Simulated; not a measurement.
# PtSnHf, r2SCAN: a self-consistent calculation at fixed positions

Program: an electronic-structure code (development build), plane waves with its own PAW datasets. The cell is strained, with displaced atoms. It was generated, and needn't be a real material.

## Input

Lengths are in Å, energies in eV and positions fractional. Keys for the starting density, mixing and convergence are left out.

```yaml
crystal:
  lattice:
    - [0.008959, 3.369156, 3.40162]
    - [3.249332, 0.048363, 3.362216]
    - [3.135447, 3.215867, 0.162248]
  atoms:
    - { symbol: Pt, position: [0.504995, 0.50066, 0.498847] }
    - { symbol: Sn, position: [0.993664, 0.013842, 0.999974] }
    - { symbol: Hf, position: [0.238915, 0.265042, 0.273505] }
kpoints:
  mp_grid: { grid: [5, 5, 5], shift: [0.0, 0.0, 0.5] }
magnetization:
  spin_polarized: false
scf:
  occupations: { method: fermi_dirac }
  lower_state_search: "off"
hamiltonian:
  pseudopotentials: { kind: paw }
  xc: r2scan
basis:
  ecutwfc: 500
```

## Result

- Free energy: -34309.1296 eV per cell, -11436.3765 eV per atom (its zero depends on the PAW datasets)
- Energy extrapolated to zero smearing: -34309.1020 eV per cell
- Valence electrons: 58
- k-points at the start of the run: 63
- Spin: not polarised

Electrons near each atom are the smooth valence density's integral over a sphere (radii in Å: Pt 1.40, Sn 1.40, Hf 1.40). The spheres may overlap, only waves up to 11 Å⁻¹ are summed, and the values aren't ionic charges.

| Atom | Electrons |
|---|---|
| Pt 1 | 16.96 |
| Sn 2 | 12.45 |
| Hf 3 | 24.05 |

Long-wave Fourier components of the smooth valence density, as the integral over the cell of the density times exp(-iG·r), in electrons:

| h k l | d, Å | Re | Im |
|---|---|---|---|
| 1 1 1 | 3.833 | 0.09 | 19.5 |
| 1 0 0 | 3.821 | -1.94 | -19.0 |
| 0 1 0 | 3.765 | -5.19 | -20.4 |
| 0 0 1 | 3.590 | -6.06 | -19.0 |
| 1 1 0 | 3.294 | 2.18 | -0.38 |
| 1 0 1 | 3.262 | 2.19 | 1.50 |
| 0 1 1 | 3.185 | 2.52 | 3.66 |
| 2 1 1 | 2.394 | 29.4 | -2.05 |
| 1 2 1 | 2.336 | 28.2 | -4.88 |
| 1 -1 0 | 2.319 | 28.3 | 2.89 |
| 0 1 -1 | 2.249 | 27.4 | 0.11 |
| 1 0 -1 | 2.246 | 27.1 | 2.89 |
| 1 1 2 | 2.241 | 26.7 | -4.75 |
| 2 2 1 | 2.029 | -3.61 | -12.2 |

This state isn't known to be the ground state.
